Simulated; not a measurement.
# VSe6NiP2, a composed functional: a self-consistent calculation at fixed positions

Program: an electronic-structure code (development build), plane waves with its own PAW datasets. The cell is a known structure type with other elements put in, at an estimated volume. It was generated, and needn't be a real material.

## Input

Lengths are in Å, energies in eV and positions fractional. Keys for the starting density, mixing and convergence are left out.

```yaml
crystal:
  lattice:
    - [6.201799, 0.0, 0.0]
    - [3.100899, -5.389976, 0.0]
    - [1.976312, 0.0, -6.537621]
  atoms:
    - { symbol: V, position: [0.327, 0.346, 0.0] }
    - { symbol: Se, position: [0.3872, 0.6594, 0.7402] }
    - { symbol: Se, position: [0.9534, 0.6594, 0.2598] }
    - { symbol: Ni, position: [0.668, 0.664, 0.0] }
    - { symbol: Se, position: [0.7231, 0.0476, 0.7484] }
    - { symbol: Se, position: [0.2293, 0.0476, 0.2516] }
    - { symbol: P, position: [0.0511, 0.0, 0.8354] }
    - { symbol: P, position: [0.9489, 0.0, 0.1646] }
    - { symbol: Se, position: [0.5641, 0.3214, 0.2547] }
    - { symbol: Se, position: [0.1145, 0.3214, 0.7453] }
kpoints:
  mp_grid: { grid: [4, 4, 3], shift: [0.0, 0.0, 0.0] }
magnetization:
  spin_polarized: false
scf:
  occupations: { method: cold, width: 0.0623 }
  lower_state_search: "off"
hamiltonian:
  pseudopotentials: { kind: paw }
  xc: { exchange: r2scan, correlation: pbesol }
basis:
  ecutwfc: 500
```

## Result

- Free energy: -43199.2353 eV per cell, -4319.9235 eV per atom (its zero depends on the PAW datasets)
- Energy extrapolated to zero smearing: -43199.2368 eV per cell
- Valence electrons: 137
- k-points at the start of the run: 17
- Spin: not polarised

Electrons near each atom are the smooth valence density's integral over a sphere (radii in Å: V 1.40, Se 1.40, Ni 1.38, P 1.39). The spheres may overlap, only waves up to 11 Å⁻¹ are summed, and the values aren't ionic charges.

| Atom | Electrons |
|---|---|
| V 1 | 12.19 |
| Se 2 | 15.23 |
| Se 3 | 15.23 |
| Ni 4 | 17.05 |
| Se 5 | 15.21 |
| Se 6 | 15.21 |
| P 7 | 5.37 |
| P 8 | 5.37 |
| Se 9 | 15.17 |
| Se 10 | 15.17 |

Long-wave Fourier components of the smooth valence density, as its integral over the cell times exp(-iG·r), in electrons:

| h k l | d, Å | Re | Im |
|---|---|---|---|
| 0 0 1 | 6.538 | 29.4 | 0.00 |
| 0 1 0 | 5.390 | -8.14 | -4.91 |
| 1 1 0 | 5.200 | -6.72 | 4.29 |
| 1 0 0 | 5.200 | -6.72 | -4.29 |
| 1 0 1 | 4.690 | -7.93 | 0.34 |
| 1 1 1 | 4.690 | -7.93 | -0.34 |
| 0 1 1 | 4.159 | -9.78 | 4.33 |
| 0 1 -1 | 4.159 | -9.78 | 4.33 |
| 1 1 -1 | 3.644 | -10.8 | -9.01 |
| 1 0 -1 | 3.644 | -10.8 | 9.01 |
| 0 0 2 | 3.269 | -47.2 | 0.00 |
| 1 1 2 | 3.151 | -12.9 | -12.9 |
| 1 0 2 | 3.151 | -12.9 | 12.9 |
| 1 2 0 | 3.074 | 24.1 | -0.38 |

This state isn't known to be the ground state.
